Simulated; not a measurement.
# TlS2CrN, LDA +U with spin-orbit coupling: a self-consistent calculation at fixed positions

Program: an electronic-structure code (development build), plane waves with its own PAW datasets. The cell is a crystal's, with a point defect. It was generated, and needn't be a real material.

## Input

Lengths are in Å, energies in eV and positions fractional. Keys for the starting density, mixing and convergence are left out.

```yaml
crystal:
  lattice:
    - [3.720136, 0.210076, 0.010083]
    - [-1.678136, 3.178256, -0.014931]
    - [-1.778601, 0.965806, 7.516132]
  atoms:
    - { symbol: Tl, position: [0.099042, 0.795772, 0.47994] }
    - { symbol: S, position: [0.39496, 0.606657, 0.192619] }
    - { symbol: Cr, position: [0.009315, 0.990848, 0.00715], spin: 3, spin_axis: [-0.2285, 0.12408, 0.9656] }
    - { symbol: S, position: [0.602599, 0.403834, 0.8038] }
    - { symbol: "N", position: [0.281652, 0.707711, 0.885119] }
kpoints:
  mp_grid: { grid: [5, 6, 3], shift: [0.5, 0.5, 0.0] }
magnetization:
  noncollinear: true
  spin_orbit: true
scf:
  occupations: { method: fermi_dirac, width: 0.0468 }
hamiltonian:
  pseudopotentials: { kind: paw_fr }
  xc: lda
  hubbard:
    projectors: all-electron-ortho-atomic
    sites: [{ species: Cr, l: d, u_eff: 1.43 }]
basis:
  ecutwfc: 420
```

## Result

- Free energy: -16612.5862 eV per cell, -3322.5172 eV per atom (its zero depends on the PAW datasets)
- Energy extrapolated to zero smearing: -16612.5736 eV per cell
- Valence electrons: 44
- k-points at the start of the run: 90
- Spin: spinor wavefunctions
- Total spin moment of the cell: about (1.6, 2.8, 0.8) μB

Electrons near each atom are the smooth valence density's integral over a sphere (radii in Å: Tl 1.40, S 1.32, Cr 1.40, N 1.02). The spheres may overlap, only waves up to 11 Å⁻¹ are summed, and the values aren't ionic charges. The spin moments are the program's own, under a smooth weight round each atom that overlaps its neighbours', so an atom can show some of a neighbour's spin and they needn't add up to the total.

| Atom | Electrons | Spin moment (x, y, z), μB |
|---|---|---|
| Tl 1 | 11.20 | 0.00, 0.00, 0.00 |
| S 2 | 5.23 | -0.02, -0.03, -0.01 |
| Cr 3 | 13.19 | 1.44, 2.51, 0.67 |
| S 4 | 5.16 | 0.01, 0.01, 0.00 |
| N 5 | 4.53 | 0.03, 0.06, 0.01 |

Eigenvalues of the Hubbard occupation matrices (spin and orbital together):

- Cr 3 3d: 0.06 0.11 0.13 0.15 0.22 0.60 0.78 0.83 0.92 0.97

Long-wave Fourier components of the smooth valence density, as its integral over the cell times exp(-iG·r), in electrons:

| h k l | d, Å | Re | Im |
|---|---|---|---|
| 0 0 1 | 7.524 | 8.57 | 1.05 |
| 0 0 2 | 3.762 | 13.8 | 4.74 |
| 1 0 0 | 3.351 | 10.7 | -8.65 |
| 1 0 -1 | 3.243 | 3.31 | 2.79 |
| 0 1 0 | 3.237 | 6.33 | 11.3 |
| 0 1 1 | 3.133 | 7.16 | -5.13 |
| 1 -1 -1 | 3.046 | 7.00 | 8.55 |
| 1 -1 0 | 2.975 | 5.46 | -6.03 |
| 1 0 1 | 2.907 | 0.77 | -0.56 |
| 0 1 -1 | 2.836 | 3.91 | -2.09 |
| 1 0 -2 | 2.707 | 13.9 | -4.31 |
| 1 -1 -2 | 2.693 | 2.90 | -2.61 |
| 0 1 2 | 2.639 | 9.83 | 5.22 |
| 1 -1 1 | 2.553 | 10.3 | 3.66 |

This state isn't known to be the ground state.
